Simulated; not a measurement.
# Ba2ZnN2, HSE06: a self-consistent calculation at fixed positions

Program: an electronic-structure code (development build), plane waves with its own PAW datasets. The cell is strained, with displaced atoms. It was generated, and needn't be a real material.

## Input

Lengths are in Å, energies in eV and positions fractional. Keys for the starting density, mixing and convergence are left out.

```yaml
crystal:
  lattice:
    - [0.010384, 4.197015, -0.004683]
    - [4.193019, 0.010384, 0.002351]
    - [2.098005, 2.111062, -6.630365]
  atoms:
    - { symbol: Ba, position: [0.312592, 0.372124, 0.306974] }
    - { symbol: Ba, position: [0.655694, 0.659279, 0.692482] }
    - { symbol: Zn, position: [0.001822, 0.008307, 0.01682] }
    - { symbol: "N", position: [0.122365, 0.136495, 0.746764] }
    - { symbol: "N", position: [0.877789, 0.859402, 0.30216] }
kpoints:
  mp_grid: { grid: [3, 3, 2], shift: [0, 0, 0] }
magnetization:
  spin_polarized: false
scf:
  occupations: { method: fermi_dirac, width: 0.0322 }
hamiltonian:
  pseudopotentials: { kind: paw }
  xc: hse06
basis:
  ecutwfc: 420
```

## Result

The hybrid ran on the mesh above. Its free energy and density were then corrected to a 5×5×3 mesh, by adding the change that a PBE run showed between the two meshes.

- Free energy: -15997.2193 eV per cell, -3199.4439 eV per atom (its zero depends on the PAW datasets)
- Valence electrons: 42
- k-points at the start of the run: 10
- Spin: not polarised

Electrons near each atom are the smooth valence density's integral over a sphere (radii in Å: Ba 1.40, Zn 1.40, N 1.02). The spheres may overlap, only waves up to 11 Å⁻¹ are summed, and the values aren't ionic charges.

| Atom | Electrons |
|---|---|
| Ba 1 | 7.37 |
| Ba 2 | 7.39 |
| Zn 3 | 12.01 |
| N 4 | 4.74 |
| N 5 | 4.74 |

Long-wave Fourier components of the smooth valence density, as its integral over the cell times exp(-iG·r), in electrons:

| h k l | d, Å | Re | Im |
|---|---|---|---|
| 0 0 1 | 6.629 | 3.73 | -0.88 |
| 1 0 1 | 4.004 | 7.50 | -2.59 |
| 0 1 0 | 3.999 | 8.74 | 0.24 |
| 1 0 0 | 3.999 | 10.9 | -0.58 |
| 0 1 1 | 3.997 | 9.62 | -1.80 |
| 0 0 2 | 3.315 | -4.72 | 0.43 |
| 1 0 2 | 3.047 | 8.64 | 0.78 |
| 0 1 -1 | 3.043 | 9.06 | -1.24 |
| 0 1 2 | 3.040 | 9.17 | -1.07 |
| 1 0 -1 | 3.040 | 9.70 | 0.59 |
| 1 1 1 | 2.974 | 21.9 | -2.39 |
| 1 -1 0 | 2.959 | 21.7 | 1.52 |
| 1 1 2 | 2.714 | 4.16 | -1.65 |
| 1 1 0 | 2.712 | 5.20 | -0.49 |

This state isn't known to be the ground state.
